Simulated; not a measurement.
# O6Sr2CuTe, PBE with spin-orbit coupling: a self-consistent calculation at fixed positions

Program: an electronic-structure code (development build), plane waves with its own PAW datasets. The cell is strained, with displaced atoms. It was generated, and needn't be a real material.

## Input

Lengths are in Å, energies in eV and positions fractional. Keys for the starting density, mixing and convergence are left out.

```yaml
crystal:
  lattice:
    - [-0.041986, 5.44202, -0.024712]
    - [5.451251, -0.041986, 0.060071]
    - [2.657808, 2.71928, -3.922978]
  atoms:
    - { symbol: O, position: [0.220177, 0.299754, 0.999642] }
    - { symbol: O, position: [0.291805, 0.792745, 0.000627] }
    - { symbol: O, position: [0.790312, 0.712813, 0.004315] }
    - { symbol: O, position: [0.705348, 0.212109, 0.995663] }
    - { symbol: O, position: [0.272525, 0.287976, 0.437007] }
    - { symbol: O, position: [0.725153, 0.721706, 0.55716] }
    - { symbol: Sr, position: [0.750497, 0.247053, 0.494492] }
    - { symbol: Sr, position: [0.260478, 0.753687, 0.49921] }
    - { symbol: Cu, position: [0.002983, 0.994875, 0.999483] }
    - { symbol: Te, position: [0.506278, 0.504387, 0.999029] }
kpoints:
  mp_grid: { grid: [4, 4, 5], shift: [0.0, 0.5, 0.5] }
magnetization:
  noncollinear: true
  spin_orbit: true
scf:
  occupations: { method: fermi_dirac }
hamiltonian:
  pseudopotentials: { kind: paw_fr }
  xc: pbe
basis:
  ecutwfc: 420
```

## Result

- Free energy: -24103.4356 eV per cell, -2410.3436 eV per atom (its zero depends on the PAW datasets)
- Energy extrapolated to zero smearing: -24103.3815 eV per cell
- Valence electrons: 91
- k-points at the start of the run: 40
- Spin: spinor wavefunctions, with every site's spin moment under 0.01 μB

Electrons near each atom are the smooth valence density's integral over a sphere (radii in Å: O 0.95, Sr 1.40, Cu 1.40, Te 1.40). The spheres may overlap, only waves up to 11 Å⁻¹ are summed, and the values aren't ionic charges.

| Atom | Electrons |
|---|---|
| O 1 | 5.80 |
| O 2 | 5.77 |
| O 3 | 5.80 |
| O 4 | 5.78 |
| O 5 | 5.92 |
| O 6 | 5.91 |
| Sr 7 | 8.11 |
| Sr 8 | 8.11 |
| Cu 9 | 19.10 |
| Te 10 | 16.29 |

Long-wave Fourier components of the smooth valence density, as its integral over the cell times exp(-iG·r), in electrons:

| h k l | d, Å | Re | Im |
|---|---|---|---|
| 0 1 0 | 4.531 | 2.44 | 0.98 |
| 1 0 1 | 4.497 | 2.25 | -0.13 |
| 1 0 0 | 4.458 | 2.09 | 0.03 |
| 0 1 1 | 4.435 | 2.47 | 0.97 |
| 0 0 1 | 3.940 | 25.9 | -0.31 |
| 1 -1 0 | 3.880 | 23.7 | -0.34 |
| 1 1 1 | 3.821 | 23.5 | 0.67 |
| 1 -1 1 | 2.797 | 22.1 | -1.62 |
| 1 1 0 | 2.756 | 21.5 | 0.07 |
| 1 -1 -1 | 2.734 | 21.4 | -1.45 |
| 1 1 2 | 2.730 | 21.3 | 0.68 |
| 0 2 1 | 2.725 | 24.3 | 1.09 |
| 2 0 1 | 2.721 | 24.1 | -0.83 |
| 0 1 -1 | 2.387 | 9.24 | 0.42 |

A later search on this cell and these settings reached a state 8.7 meV per atom lower, so the state above isn't the ground state.
